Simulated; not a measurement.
# Cs2F6Sb, Hartree-Fock: a self-consistent calculation at fixed positions

Program: an electronic-structure code (development build), plane waves with its own PAW datasets. The cell is a known structure type with other elements put in, then strained and with its atoms displaced. It was generated, and needn't be a real material.

## Input

Lengths are in Å, energies in eV and positions fractional. Keys for the starting density, mixing and convergence are left out.

```yaml
crystal:
  lattice:
    - [5.894201, -0.019719, -0.023532]
    - [-2.964178, 5.056581, 0.003306]
    - [-0.019367, -0.00804, 4.815635]
  atoms:
    - { symbol: Cs, position: [0.336464, 0.668522, 0.688066] }
    - { symbol: Cs, position: [0.68056, 0.337325, 0.288877] }
    - { symbol: F, position: [0.140858, 0.857908, 0.221092] }
    - { symbol: F, position: [0.126006, 0.278807, 0.220663] }
    - { symbol: F, position: [0.726838, 0.857181, 0.21953] }
    - { symbol: F, position: [0.875722, 0.138152, 0.778929] }
    - { symbol: F, position: [0.290024, 0.158155, 0.792236] }
    - { symbol: F, position: [0.848318, 0.708513, 0.8048] }
    - { symbol: Sb, position: [0.99195, 0.014698, 0.994441] }
kpoints:
  mp_grid: { grid: [2, 2, 3], shift: [0, 0, 0] }
magnetization:
  spin_polarized: false
scf:
  occupations: { method: cold, width: 0.2744 }
hamiltonian:
  pseudopotentials: { kind: paw }
  xc: hf
basis:
  ecutwfc: 420
```

## Result

The hybrid ran on the mesh above. Its free energy and density were then corrected to a 4×4×4 mesh, by adding the change that a PBE run showed between the two meshes.

- Free energy: -22429.9675 eV per cell, -2492.2186 eV per atom (its zero depends on the PAW datasets)
- Valence electrons: 75
- k-points at the start of the run: 8
- Spin: not polarised

Electrons near each atom are the smooth valence density's integral over a sphere (radii in Å: Cs 1.40, F 0.96, Sb 1.40). The spheres may overlap, only waves up to 11 Å⁻¹ are summed, and the values aren't ionic charges.

| Atom | Electrons |
|---|---|
| Cs 1 | 6.74 |
| Cs 2 | 6.74 |
| F 3 | 6.92 |
| F 4 | 7.02 |
| F 5 | 7.01 |
| F 6 | 7.14 |
| F 7 | 6.96 |
| F 8 | 6.97 |
| Sb 9 | 16.73 |

Long-wave Fourier components of the smooth valence density, as its integral over the cell times exp(-iG·r), in electrons:

| h k l | d, Å | Re | Im |
|---|---|---|---|
| 1 -1 0 | 5.105 | 20.3 | 2.17 |
| 1 0 0 | 5.075 | 20.6 | 1.20 |
| 0 1 0 | 5.047 | 18.7 | -1.30 |
| 0 0 1 | 4.816 | 16.5 | -0.26 |
| 1 -1 -1 | 3.512 | 14.5 | -1.61 |
| 1 0 -1 | 3.508 | 13.1 | 2.24 |
| 1 -1 1 | 3.494 | 13.9 | 1.45 |
| 0 1 -1 | 3.490 | 12.0 | -0.62 |
| 1 0 1 | 3.478 | 13.9 | 0.33 |
| 0 1 1 | 3.478 | 13.9 | -1.18 |
| 2 -1 0 | 2.947 | 6.55 | 4.06 |
| 1 -2 0 | 2.930 | 5.52 | 3.06 |
| 1 1 0 | 2.913 | 5.44 | -1.35 |
| 2 -2 0 | 2.552 | -7.48 | 3.33 |

This state isn't known to be the ground state.
